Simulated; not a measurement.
# K2S2Pt, r2SCAN: a self-consistent calculation at fixed positions

Program: an electronic-structure code (development build), plane waves with its own PAW datasets. The cell is a crystal's, with a point defect. It was generated, and needn't be a real material.

## Input

Lengths are in Å, energies in eV and positions fractional. Keys for the starting density, mixing and convergence are left out.

```yaml
crystal:
  lattice:
    - [0.044572, 0.065729, 3.537287]
    - [4.552298, -3.41958, 1.761997]
    - [4.667191, 3.630623, -1.645664]
  atoms:
    - { symbol: K, position: [0.51347, 0.67288, 0.671626] }
    - { symbol: K, position: [0.580133, 0.296153, 0.311744] }
    - { symbol: S, position: [0.998369, 0.978943, 0.00063] }
    - { symbol: S, position: [0.707996, 0.811399, 0.201655] }
    - { symbol: Pt, position: [0.316803, 0.22398, 0.781705] }
kpoints:
  mp_grid: { grid: [6, 3, 3], shift: [0.5, 0.5, 0.5] }
magnetization:
  spin_polarized: false
scf:
  occupations: { method: fermi_dirac }
  lower_state_search: "off"
hamiltonian:
  pseudopotentials: { kind: paw }
  xc: r2scan
basis:
  ecutwfc: 500
```

## Result

- Free energy: -17434.2891 eV per cell, -3486.8578 eV per atom (its zero depends on the PAW datasets)
- Energy extrapolated to zero smearing: -17434.2847 eV per cell
- Valence electrons: 48
- k-points at the start of the run: 27
- Spin: not polarised

Electrons near each atom are the smooth valence density's integral over a sphere (radii in Å: K 1.40, S 1.32, Pt 1.40). The spheres may overlap, only waves up to 11 Å⁻¹ are summed, and the values aren't ionic charges.

| Atom | Electrons |
|---|---|
| K 1 | 7.90 |
| K 2 | 7.89 |
| S 3 | 5.61 |
| S 4 | 5.52 |
| Pt 5 | 17.10 |

Long-wave Fourier components of the smooth valence density, as the integral over the cell of the density times exp(-iG·r), in electrons:

| h k l | d, Å | Re | Im |
|---|---|---|---|
| 0 0 1 | 5.752 | 3.02 | 10.4 |
| 0 1 0 | 5.509 | 3.45 | -10.8 |
| 0 1 1 | 4.605 | 13.8 | -1.68 |
| 0 1 -1 | 3.554 | 0.31 | -1.39 |
| 1 1 0 | 3.327 | -5.67 | 2.73 |
| 1 0 -1 | 3.274 | -9.35 | 1.95 |
| 1 0 0 | 3.211 | -12.6 | -4.74 |
| 1 1 -1 | 3.120 | -7.64 | 11.6 |
| 0 0 2 | 2.876 | -15.5 | 2.07 |
| 0 1 2 | 2.865 | 14.1 | 9.90 |
| 0 2 1 | 2.774 | 12.7 | -5.38 |
| 0 2 0 | 2.755 | -15.5 | -2.45 |
| 1 1 1 | 2.688 | 1.95 | -7.10 |
| 1 2 0 | 2.585 | 6.57 | 7.57 |

This state isn't known to be the ground state.
